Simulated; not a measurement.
# Cu2Cl4Ca4O4, r2SCAN +U: a self-consistent calculation at fixed positions

Program: an electronic-structure code (development build), plane waves with its own PAW datasets. The cell is strained, with displaced atoms. It was generated, and needn't be a real material.

## Input

Lengths are in Å, energies in eV and positions fractional. Keys for the starting density, mixing and convergence are left out.

```yaml
crystal:
  lattice:
    - [0.045444, 7.539404, 0.004855]
    - [3.833944, 0.022722, -0.041437]
    - [1.986129, -1.878207, -7.450943]
  atoms:
    - { symbol: Cu, position: [0.275589, 0.468859, 0.99922] }
    - { symbol: Cu, position: [0.776152, 0.486339, 0.99707] }
    - { symbol: Cl, position: [0.837828, 0.323136, 0.361791] }
    - { symbol: Cl, position: [0.346109, 0.354613, 0.369979] }
    - { symbol: Cl, position: [0.669672, 0.723766, 0.623909] }
    - { symbol: Cl, position: [0.167802, 0.669363, 0.639177] }
    - { symbol: Ca, position: [0.915252, 0.099344, 0.779307] }
    - { symbol: Ca, position: [0.4558, 0.079141, 0.805063] }
    - { symbol: Ca, position: [0.549001, 0.876686, 0.198443] }
    - { symbol: Ca, position: [0.04031, 0.879217, 0.240613] }
    - { symbol: O, position: [0.278366, 0.019257, 0.995099] }
    - { symbol: O, position: [0.749036, 0.004773, 0.001995] }
    - { symbol: O, position: [0.991343, 0.478371, 0.972722] }
    - { symbol: O, position: [0.499452, 0.515666, 0.006379] }
kpoints:
  mp_grid: { grid: [3, 5, 3], shift: [0.5, 0.5, 0.0] }
magnetization:
  spin_polarized: false
scf:
  occupations: { method: fermi_dirac, width: 0.0455 }
  lower_state_search: "off"
hamiltonian:
  pseudopotentials: { kind: paw }
  xc: r2scan
  hubbard:
    projectors: all-electron-ortho-atomic
    sites: [{ species: Cu, l: d, u_eff: 6.86 }]
basis:
  ecutwfc: 500
```

## Result

- Free energy: -27174.2805 eV per cell, -1941.0200 eV per atom (its zero depends on the PAW datasets)
- Energy extrapolated to zero smearing: -27174.2667 eV per cell
- Valence electrons: 130
- k-points at the start of the run: 23
- Spin: not polarised

Electrons near each atom are the smooth valence density's integral over a sphere (radii in Å: Cu 1.40, Cl 1.28, Ca 1.40, O 0.95). The spheres may overlap, only waves up to 11 Å⁻¹ are summed, and the values aren't ionic charges.

| Atom | Electrons |
|---|---|
| Cu 1 | 20.02 |
| Cu 2 | 19.90 |
| Cl 3 | 6.32 |
| Cl 4 | 6.28 |
| Cl 5 | 6.32 |
| Cl 6 | 6.29 |
| Ca 7 | 8.50 |
| Ca 8 | 8.63 |
| Ca 9 | 8.63 |
| Ca 10 | 8.38 |
| O 11 | 5.80 |
| O 12 | 5.76 |
| O 13 | 5.80 |
| O 14 | 5.84 |

Eigenvalues of the Hubbard occupation matrices (for one spin):

- Cu 1 3d: 0.77 0.98 0.99 1.00 1.00
- Cu 2 3d: 0.80 0.98 0.99 1.00 1.00

Long-wave Fourier components of the smooth valence density, as the integral over the cell of the density times exp(-iG·r), in electrons:

| h k l | d, Å | Re | Im |
|---|---|---|---|
| 0 0 1 | 7.428 | 50.2 | 1.00 |
| 1 0 0 | 7.305 | -2.01 | 3.04 |
| 1 0 -1 | 6.003 | -2.93 | 0.17 |
| 1 0 1 | 4.663 | -4.73 | 1.38 |
| 0 1 1 | 3.731 | -17.3 | -4.13 |
| 0 0 2 | 3.714 | 26.9 | 4.01 |
| 1 0 -2 | 3.701 | -4.42 | -3.96 |
| 0 1 0 | 3.692 | -18.3 | -2.40 |
| 2 0 -1 | 3.655 | -15.3 | 15.8 |
| 2 0 0 | 3.652 | -18.0 | 15.1 |
| 1 1 0 | 3.404 | -3.24 | 1.21 |
| 1 -1 -1 | 3.386 | 0.66 | 3.63 |
| 1 1 1 | 3.263 | -5.35 | -4.52 |
| 1 -1 0 | 3.197 | -0.67 | 3.72 |

This state isn't known to be the ground state.
